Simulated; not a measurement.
# InS4, HSE06: a self-consistent calculation at fixed positions

Program: an electronic-structure code (development build), plane waves with its own PAW datasets. The system is an isolated atom, molecule or cluster in a periodic box.

## Input

Lengths are in Å, energies in eV and positions fractional. Keys for the starting density, mixing and convergence are left out.

```yaml
crystal:
  lattice:
    - [14.038725, 0.0, 0.0]
    - [0.0, 11.908219, 0.0]
    - [0.0, 0.0, 12.487635]
  atoms:
    - { symbol: In, position: [0.481894521, 0.428687379, 0.541489794] }
    - { symbol: S, position: [0.46829422, 0.618239158, 0.635952556] }
    - { symbol: S, position: [0.49663239, 0.513708488, 0.364047444] }
    - { symbol: S, position: [0.676174883, 0.475374303, 0.583579853] }
    - { symbol: S, position: [0.323825117, 0.381760842, 0.501246962] }
kpoints:
  mp_grid: { grid: [1, 1, 1], shift: [0, 0, 0] }
magnetization:
  spin_polarized: false
scf:
  occupations: { method: fermi_dirac }
hamiltonian:
  pseudopotentials: { kind: paw }
  xc: hse06
basis:
  ecutwfc: 420
```

## Result

- Free energy: -9203.1142 eV per cell, -1840.6228 eV per atom (its zero depends on the PAW datasets)
- Valence electrons: 37
- k-points at the start of the run: 1
- Spin: not polarised

Electrons near each atom are the smooth valence density's integral over a sphere (radii in Å: In 1.40, S 1.32). The spheres may overlap, only waves up to 11 Å⁻¹ are summed, and the values aren't ionic charges.

| Atom | Electrons |
|---|---|
| In 1 | 11.44 |
| S 2 | 4.86 |
| S 3 | 4.90 |
| S 4 | 4.79 |
| S 5 | 5.00 |

Long-wave Fourier components of the smooth valence density, as its integral over the cell times exp(-iG·r), in electrons:

| h k l | d, Å | Re | Im |
|---|---|---|---|
| 1 0 0 | 14.039 | -29.0 | -2.69 |
| 0 0 1 | 12.488 | -30.1 | 6.04 |
| 0 1 0 | 11.908 | -30.8 | -5.60 |
| 1 0 1 | 9.331 | 21.8 | -1.38 |
| 1 0 -1 | 9.331 | 24.7 | 7.00 |
| 1 1 0 | 9.081 | 21.9 | 3.89 |
| 1 -1 0 | 9.081 | 26.8 | -2.08 |
| 0 1 1 | 8.618 | 24.4 | 2.12 |
| 0 1 -1 | 8.618 | 25.8 | 10.9 |
| 1 1 1 | 7.345 | -14.5 | -1.77 |
| 1 1 -1 | 7.345 | -19.3 | -8.66 |
| 1 -1 1 | 7.345 | -21.5 | 4.89 |
| 1 -1 -1 | 7.345 | -22.9 | 0.83 |
| 2 0 0 | 7.019 | 14.7 | 4.79 |

This state isn't known to be the ground state.
